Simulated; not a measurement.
# O2C3AsNH6, PBE: a self-consistent calculation at fixed positions

Program: an electronic-structure code (development build), plane waves with its own PAW datasets. The system is an isolated atom, molecule or cluster in a periodic box.

## Input

Lengths are in Å, energies in eV and positions fractional. Keys for the starting density, mixing and convergence are left out.

```yaml
crystal:
  lattice:
    - [17.897103, 0.0, 0.0]
    - [0.0, 13.955657, 0.0]
    - [0.0, 0.0, 16.696859]
  atoms:
    - { symbol: O, position: [0.392304576, 0.465151705, 0.510989054] }
    - { symbol: C, position: [0.458040932, 0.50874219, 0.485487246] }
    - { symbol: As, position: [0.540705779, 0.453876493, 0.473266654] }
    - { symbol: "N", position: [0.379345468, 0.492593905, 0.589756309] }
    - { symbol: C, position: [0.338471333, 0.56718843, 0.608203872] }
    - { symbol: O, position: [0.617577037, 0.510954103, 0.445910027] }
    - { symbol: C, position: [0.646428673, 0.475736986, 0.369805423] }
    - { symbol: H, position: [0.452786796, 0.589514848, 0.468404383] }
    - { symbol: H, position: [0.307588702, 0.605540138, 0.556308506] }
    - { symbol: H, position: [0.334327405, 0.583467716, 0.670300471] }
    - { symbol: H, position: [0.598985675, 0.481906847, 0.329699529] }
    - { symbol: H, position: [0.655755433, 0.394459862, 0.377111411] }
    - { symbol: H, position: [0.692411298, 0.513159778, 0.352516988] }
kpoints:
  mp_grid: { grid: [1, 1, 1], shift: [0.0, 0.0, 0.0] }
magnetization:
  spin_polarized: false
scf:
  occupations: { method: fixed }
  lower_state_search: "off"
hamiltonian:
  pseudopotentials: { kind: paw }
  xc: pbe
basis:
  ecutwfc: 420
```

## Result

- Free energy: -7215.9588 eV per cell, -555.0738 eV per atom (its zero depends on the PAW datasets)
- Valence electrons: 50
- k-points at the start of the run: 1
- Spin: not polarised

Electrons near each atom are the smooth valence density's integral over a sphere (radii in Å: O 0.95, C 1.06, As 1.40, N 1.02, H 0.66). The spheres may overlap, only waves up to 11 Å⁻¹ are summed, and the values aren't ionic charges.

| Atom | Electrons |
|---|---|
| O 1 | 5.96 |
| C 2 | 4.58 |
| As 3 | 15.36 |
| N 4 | 5.38 |
| C 5 | 4.62 |
| O 6 | 5.94 |
| C 7 | 4.69 |
| H 8 | 0.79 |
| H 9 | 0.78 |
| H 10 | 0.89 |
| H 11 | 0.90 |
| H 12 | 0.81 |
| H 13 | 0.97 |

Long-wave Fourier components of the smooth valence density, as its integral over the cell times exp(-iG·r), in electrons:

| h k l | d, Å | Re | Im |
|---|---|---|---|
| 1 0 0 | 17.897 | -38.8 | -0.35 |
| 0 0 1 | 16.697 | -44.1 | -3.40 |
| 0 1 0 | 13.956 | -47.0 | -3.28 |
| 1 0 1 | 12.209 | 45.8 | 3.97 |
| 1 0 -1 | 12.209 | 24.1 | -2.57 |
| 1 1 0 | 11.005 | 39.7 | 3.75 |
| 1 -1 0 | 11.005 | 33.4 | -3.73 |
| 0 1 1 | 10.708 | 38.9 | 6.80 |
| 0 1 -1 | 10.708 | 44.1 | -0.03 |
| 1 1 1 | 9.189 | -43.9 | -6.88 |
| 1 1 -1 | 9.189 | -26.8 | -1.34 |
| 1 -1 1 | 9.189 | -42.4 | -0.30 |
| 1 -1 -1 | 9.189 | -19.0 | 6.84 |
| 2 0 0 | 8.949 | 14.0 | -1.09 |

This state isn't known to be the ground state.
